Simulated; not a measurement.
# ZrO2, PBE0: a self-consistent calculation at fixed positions

Program: an electronic-structure code (development build), plane waves with its own PAW datasets. The cell is a known structure type with other elements put in, then strained and with its atoms displaced. It was generated, and needn't be a real material.

## Input

Lengths are in Å, energies in eV and positions fractional. Keys for the starting density, mixing and convergence are left out.

```yaml
crystal:
  lattice:
    - [0.009207, 2.51082, 2.442615]
    - [2.481128, 0.058574, 2.393248]
    - [2.51645, 2.496775, 0.023252]
  atoms:
    - { symbol: Zr, position: [0.991463, 0.02426, 0.023746] }
    - { symbol: O, position: [0.294223, 0.282261, 0.22838] }
    - { symbol: O, position: [0.720064, 0.717322, 0.761408] }
kpoints:
  mp_grid: { grid: [4, 4, 4], shift: [0, 0, 0] }
magnetization:
  spin_polarized: false
scf:
  occupations: { method: fermi_dirac }
hamiltonian:
  pseudopotentials: { kind: paw }
  xc: pbe0
basis:
  ecutwfc: 420
```

## Result

The hybrid ran on the mesh above. Its free energy and density were then corrected to a 6×6×6 mesh, by adding the change that a PBE run showed between the two meshes.

- Free energy: -5324.5377 eV per cell, -1774.8459 eV per atom (its zero depends on the PAW datasets)
- Valence electrons: 24
- k-points at the start of the run: 36
- Spin: not polarised

Electrons near each atom are the smooth valence density's integral over a sphere (radii in Å: Zr 1.40, O 0.95). The spheres may overlap, only waves up to 11 Å⁻¹ are summed, and the values aren't ionic charges.

| Atom | Electrons |
|---|---|
| Zr 1 | 10.69 |
| O 2 | 5.95 |
| O 3 | 5.97 |

Long-wave Fourier components of the smooth valence density, as its integral over the cell times exp(-iG·r), in electrons:

| h k l | d, Å | Re | Im |
|---|---|---|---|
| 1 1 1 | 2.872 | 8.35 | -1.40 |
| 1 0 0 | 2.859 | 3.52 | 0.38 |
| 0 0 1 | 2.835 | 6.35 | -0.78 |
| 0 1 0 | 2.782 | 3.56 | -0.81 |
| 0 1 1 | 2.494 | -3.56 | -1.67 |
| 1 0 1 | 2.473 | -3.35 | -0.34 |
| 1 1 0 | 2.405 | -2.66 | -0.13 |
| 1 1 2 | 1.772 | 7.28 | -0.84 |
| 2 1 1 | 1.751 | 6.58 | -0.70 |
| 1 0 -1 | 1.741 | 6.95 | 0.09 |
| 1 -1 0 | 1.740 | 7.16 | 0.21 |
| 1 2 1 | 1.722 | 6.28 | -0.91 |
| 0 1 -1 | 1.699 | 6.69 | -0.14 |
| 2 1 2 | 1.507 | -0.29 | -0.44 |

This state isn't known to be the ground state.
